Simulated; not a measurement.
# S8Y4K2Fe2, r2SCAN: a self-consistent calculation at fixed positions

Program: an electronic-structure code (development build), plane waves with its own PAW datasets. The cell is a known structure type with other elements put in, at an estimated volume. It was generated, and needn't be a real material.

## Input

Lengths are in Å, energies in eV and positions fractional. Keys for the starting density, mixing and convergence are left out.

```yaml
crystal:
  lattice:
    - [3.98839867, 0.0, 0.0]
    - [1.99419933, -6.74163101, 0.0]
    - [0.0, 0.0, -13.8096089]
  atoms:
    - { symbol: S, position: [0.26425, 0.4715, 0.38935] }
    - { symbol: S, position: [0.73575, 0.5285, 0.88935] }
    - { symbol: S, position: [0.73575, 0.5285, 0.61065] }
    - { symbol: S, position: [0.26425, 0.4715, 0.11065] }
    - { symbol: "Y", position: [0.36578, 0.26844, 0.93685] }
    - { symbol: "Y", position: [0.63422, 0.73156, 0.43685] }
    - { symbol: "Y", position: [0.63422, 0.73156, 0.06315] }
    - { symbol: "Y", position: [0.36578, 0.26844, 0.56315] }
    - { symbol: S, position: [0.0, 0.0, 0.0] }
    - { symbol: S, position: [0.0, 0.0, 0.5] }
    - { symbol: K, position: [0.11015, 0.7797, 0.75] }
    - { symbol: K, position: [0.88985, 0.2203, 0.25] }
    - { symbol: S, position: [0.43252, 0.13496, 0.75] }
    - { symbol: S, position: [0.56748, 0.86504, 0.25] }
    - { symbol: Fe, position: [0.83744, 0.32512, 0.75] }
    - { symbol: Fe, position: [0.16256, 0.67488, 0.25] }
kpoints:
  mp_grid: { grid: [5, 3, 2], shift: [0.0, 0.0, 0.5] }
magnetization:
  spin_polarized: false
scf:
  occupations: { method: fermi_dirac, width: 0.0276 }
  lower_state_search: "off"
hamiltonian:
  pseudopotentials: { kind: paw }
  xc: r2scan
basis:
  ecutwfc: 500
```

## Result

- Free energy: -34768.0780 eV per cell, -2173.0049 eV per atom (its zero depends on the PAW datasets)
- Energy extrapolated to zero smearing: -34768.0515 eV per cell
- Valence electrons: 142
- k-points at the start of the run: 8
- Spin: not polarised

Electrons near each atom are the smooth valence density's integral over a sphere (radii in Å: S 1.32, Y 1.40, K 1.40, Fe 1.40). The spheres may overlap, only waves up to 11 Å⁻¹ are summed, and the values aren't ionic charges.

| Atom | Electrons |
|---|---|
| S 1 | 5.47 |
| S 2 | 5.47 |
| S 3 | 5.47 |
| S 4 | 5.47 |
| Y 5 | 8.80 |
| Y 6 | 8.80 |
| Y 7 | 8.80 |
| Y 8 | 8.80 |
| S 9 | 5.38 |
| S 10 | 5.38 |
| K 11 | 7.85 |
| K 12 | 7.85 |
| S 13 | 5.46 |
| S 14 | 5.46 |
| Fe 15 | 15.65 |
| Fe 16 | 15.65 |

Long-wave Fourier components of the smooth valence density, as its integral over the cell times exp(-iG·r), in electrons:

| h k l | d, Å | Re | Im |
|---|---|---|---|
| 0 0 2 | 6.905 | -15.9 | 0.00 |
| 0 1 0 | 6.742 | -18.0 | 0.00 |
| 0 1 1 | 6.058 | 29.8 | 0.00 |
| 0 1 -1 | 6.058 | -29.8 | 0.00 |
| 0 1 2 | 4.824 | 7.36 | 0.00 |
| 0 1 -2 | 4.824 | 7.36 | 0.00 |
| 1 0 0 | 3.825 | 4.88 | 0.00 |
| 1 1 0 | 3.825 | 4.88 | 0.00 |
| 0 1 3 | 3.801 | 5.40 | 0.00 |
| 0 1 -3 | 3.801 | -5.40 | 0.00 |
| 1 0 1 | 3.686 | -12.8 | 0.00 |
| 1 0 -1 | 3.686 | 12.8 | 0.00 |
| 1 1 1 | 3.686 | 12.8 | 0.00 |
| 1 1 -1 | 3.686 | -12.8 | 0.00 |

This state isn't known to be the ground state.
